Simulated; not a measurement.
# Ti6C4Al2, r2SCAN: a self-consistent calculation at fixed positions

Program: an electronic-structure code (development build), plane waves with its own PAW datasets. The cell is strained, with displaced atoms. It was generated, and needn't be a real material.

## Input

Lengths are in Å, energies in eV and positions fractional. Keys for the starting density, mixing and convergence are left out.

```yaml
crystal:
  lattice:
    - [1.473019, 2.638877, 0.004963]
    - [-1.60165, 2.713142, 0.051794]
    - [-0.28553, 0.199793, 18.391256]
  atoms:
    - { symbol: Ti, position: [0.997213, 0.01742, 0.000852] }
    - { symbol: Ti, position: [0.033093, 0.006859, 0.502813] }
    - { symbol: C, position: [0.327369, 0.339379, 0.569275] }
    - { symbol: C, position: [0.681385, 0.677979, 0.072435] }
    - { symbol: C, position: [0.35153, 0.331096, 0.92989] }
    - { symbol: C, position: [0.670669, 0.668347, 0.430802] }
    - { symbol: Ti, position: [0.320668, 0.334404, 0.131085] }
    - { symbol: Ti, position: [0.659105, 0.672202, 0.628198] }
    - { symbol: Ti, position: [0.351784, 0.321142, 0.371518] }
    - { symbol: Ti, position: [0.67499, 0.655859, 0.874059] }
    - { symbol: Al, position: [0.993071, 0.003629, 0.246966] }
    - { symbol: Al, position: [0.025209, 0.013078, 0.747773] }
kpoints:
  mp_grid: { grid: [7, 7, 1], shift: [0.0, 0.0, 0.0] }
magnetization:
  spin_polarized: false
scf:
  occupations: { method: fermi_dirac, width: 0.0158 }
  lower_state_search: "off"
hamiltonian:
  pseudopotentials: { kind: paw }
  xc: r2scan
basis:
  ecutwfc: 500
```

## Result

- Free energy: -17123.8141 eV per cell, -1426.9845 eV per atom (its zero depends on the PAW datasets)
- Energy extrapolated to zero smearing: -17123.8132 eV per cell
- Valence electrons: 94
- k-points at the start of the run: 25
- Spin: not polarised

Electrons near each atom are the smooth valence density's integral over a sphere (radii in Å: Ti 1.40, C 1.06, Al 1.40). The spheres may overlap, only waves up to 11 Å⁻¹ are summed, and the values aren't ionic charges.

| Atom | Electrons |
|---|---|
| Ti 1 | 11.41 |
| Ti 2 | 11.49 |
| C 3 | 4.06 |
| C 4 | 4.02 |
| C 5 | 4.07 |
| C 6 | 4.00 |
| Ti 7 | 11.38 |
| Ti 8 | 11.35 |
| Ti 9 | 11.27 |
| Ti 10 | 11.39 |
| Al 11 | 2.13 |
| Al 12 | 2.08 |

Long-wave Fourier components of the smooth valence density, as its integral over the cell times exp(-iG·r), in electrons:

| h k l | d, Å | Re | Im |
|---|---|---|---|
| 0 0 1 | 18.382 | -0.05 | -0.18 |
| 0 0 2 | 9.191 | 25.1 | -0.74 |
| 0 0 3 | 6.127 | -0.32 | 1.16 |
| 0 0 4 | 4.596 | -18.3 | 0.54 |
| 0 0 5 | 3.676 | -0.14 | 1.54 |
| 0 0 6 | 3.064 | 8.64 | -1.12 |
| 0 1 0 | 2.720 | -3.40 | -1.31 |
| 0 1 1 | 2.705 | -14.0 | -0.76 |
| 0 1 -1 | 2.676 | 12.7 | -0.05 |
| 1 1 0 | 2.673 | -4.09 | -2.19 |
| 1 1 1 | 2.653 | 13.1 | 1.56 |
| 1 1 -1 | 2.638 | -13.5 | 0.25 |
| 0 1 2 | 2.634 | 11.1 | -0.97 |
| 0 0 7 | 2.626 | 0.02 | -0.47 |

This state isn't known to be the ground state.
